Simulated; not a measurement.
# Si2Se4, PBE: a self-consistent calculation at fixed positions

Program: an electronic-structure code (development build), plane waves with its own PAW datasets. The cell is a known structure type with other elements put in, at an estimated volume. It was generated, and needn't be a real material.

## Input

Lengths are in Å, energies in eV and positions fractional. Keys for the starting density, mixing and convergence are left out.

```yaml
crystal:
  lattice:
    - [0.0, 0.0, 5.801652]
    - [5.010994, -2.958424, 2.900826]
    - [5.010994, 2.958424, -2.900826]
  atoms:
    - { symbol: Si, position: [0.25, 0.0, 0.0] }
    - { symbol: Si, position: [0.75, 0.0, 0.0] }
    - { symbol: Se, position: [0.217, 0.9, 0.334] }
    - { symbol: Se, position: [0.783, 0.1, 0.666] }
    - { symbol: Se, position: [0.283, 0.334, 0.9] }
    - { symbol: Se, position: [0.717, 0.666, 0.1] }
kpoints:
  mp_grid: { grid: [4, 4, 4], shift: [0.0, 0.0, 0.0] }
magnetization:
  spin_polarized: false
scf:
  occupations: { method: fermi_dirac }
  lower_state_search: "off"
hamiltonian:
  pseudopotentials: { kind: paw }
  xc: pbe
basis:
  ecutwfc: 420
```

## Result

- Free energy: -23150.5214 eV per cell, -3858.4202 eV per atom (its zero depends on the PAW datasets)
- Energy extrapolated to zero smearing: -23150.5214 eV per cell
- Valence electrons: 72
- k-points at the start of the run: 18
- Spin: not polarised

Electrons near each atom are the smooth valence density's integral over a sphere (radii in Å: Si 1.40, Se 1.40). The spheres may overlap, only waves up to 11 Å⁻¹ are summed, and the values aren't ionic charges.

| Atom | Electrons |
|---|---|
| Si 1 | 3.81 |
| Si 2 | 3.81 |
| Se 3 | 15.17 |
| Se 4 | 15.17 |
| Se 5 | 15.17 |
| Se 6 | 15.17 |

Long-wave Fourier components of the smooth valence density, as its integral over the cell times exp(-iG·r), in electrons:

| h k l | d, Å | Re | Im |
|---|---|---|---|
| 0 0 1 | 5.095 | 13.3 | 0.00 |
| 0 1 0 | 5.095 | 13.3 | 0.00 |
| 0 1 1 | 5.011 | 10.4 | 0.00 |
| 1 1 1 | 3.193 | -44.1 | 0.00 |
| 1 0 -2 | 3.193 | -44.1 | 0.00 |
| 1 2 0 | 3.193 | 44.1 | 0.00 |
| 1 -1 -1 | 3.193 | 44.1 | 0.00 |
| 0 1 -1 | 2.958 | -37.2 | 0.00 |
| 0 1 2 | 2.909 | -3.57 | 0.00 |
| 0 2 1 | 2.909 | -3.57 | 0.00 |
| 2 1 -1 | 2.901 | 41.2 | 0.00 |
| 1 0 1 | 2.549 | -10.7 | 0.00 |
| 1 1 -2 | 2.549 | -10.7 | 0.00 |
| 1 2 -1 | 2.549 | 10.7 | 0.00 |

This state isn't known to be the ground state.
